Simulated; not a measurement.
# BeNi2P2O8, r2SCAN: a self-consistent calculation at fixed positions

Program: an electronic-structure code (development build), plane waves with its own PAW datasets. The cell is a known structure type with other elements put in, at an estimated volume. It was generated, and needn't be a real material.

## Input

Lengths are in Å, energies in eV and positions fractional. Keys for the starting density, mixing and convergence are left out.

```yaml
crystal:
  lattice:
    - [2.215103, 3.83667, 0.0]
    - [-2.215103, 3.83667, 0.0]
    - [-2.215103, 1.278887, 7.152244]
  atoms:
    - { symbol: Be, position: [0.5, 0.0, 0.5] }
    - { symbol: Ni, position: [0.33117, 0.33766, 0.99351] }
    - { symbol: Ni, position: [0.66883, 0.66234, 0.00649] }
    - { symbol: P, position: [0.07358, 0.85284, 0.22074] }
    - { symbol: P, position: [0.92642, 0.14716, 0.77926] }
    - { symbol: O, position: [0.138, 0.724, 0.414] }
    - { symbol: O, position: [0.862, 0.276, 0.586] }
    - { symbol: O, position: [0.06129, 0.20042, 0.15537] }
    - { symbol: O, position: [0.73829, 0.90592, 0.15537] }
    - { symbol: O, position: [0.35579, 0.58292, 0.15537] }
    - { symbol: O, position: [0.93871, 0.79958, 0.84463] }
    - { symbol: O, position: [0.26171, 0.09408, 0.84463] }
    - { symbol: O, position: [0.64421, 0.41708, 0.84463] }
kpoints:
  mp_grid: { grid: [5, 5, 3], shift: [0.0, 0.5, 0.5] }
magnetization:
  spin_polarized: false
scf:
  occupations: { method: fermi_dirac }
  lower_state_search: "off"
hamiltonian:
  pseudopotentials: { kind: paw }
  xc: r2scan
basis:
  ecutwfc: 500
```

## Result

- Free energy: -17843.1968 eV per cell, -1372.5536 eV per atom (its zero depends on the PAW datasets)
- Energy extrapolated to zero smearing: -17843.0785 eV per cell
- Valence electrons: 96
- k-points at the start of the run: 38
- Spin: not polarised

Electrons near each atom are the smooth valence density's integral over a sphere (radii in Å: Be 1.31, Ni 1.38, P 1.39, O 0.95). The spheres may overlap, only waves up to 11 Å⁻¹ are summed, and the values aren't ionic charges.

| Atom | Electrons |
|---|---|
| Be 1 | 0.65 |
| Ni 2 | 19.06 |
| Ni 3 | 19.06 |
| P 4 | 12.40 |
| P 5 | 12.40 |
| O 6 | 6.05 |
| O 7 | 6.05 |
| O 8 | 6.15 |
| O 9 | 6.15 |
| O 10 | 6.15 |
| O 11 | 6.15 |
| O 12 | 6.15 |
| O 13 | 6.15 |

Long-wave Fourier components of the smooth valence density, as its integral over the cell times exp(-iG·r), in electrons:

| h k l | d, Å | Re | Im |
|---|---|---|---|
| 0 0 1 | 7.152 | 43.2 | 0.00 |
| 0 1 1 | 3.777 | -1.70 | 0.00 |
| 1 1 0 | 3.777 | -1.70 | 0.00 |
| 1 0 0 | 3.777 | -1.70 | 0.00 |
| 0 1 0 | 3.613 | -11.2 | 0.00 |
| 1 1 1 | 3.613 | -11.2 | 0.00 |
| 1 0 -1 | 3.613 | -11.2 | 0.00 |
| 0 0 2 | 3.576 | 18.9 | 0.00 |
| 0 1 2 | 3.121 | -22.0 | 0.00 |
| 1 0 1 | 3.121 | -22.0 | 0.00 |
| 1 1 -1 | 3.121 | -22.0 | 0.00 |
| 0 1 -1 | 2.860 | -19.4 | 0.00 |
| 1 1 2 | 2.860 | -19.4 | 0.00 |
| 1 0 -2 | 2.860 | -19.4 | 0.00 |

This state isn't known to be the ground state.
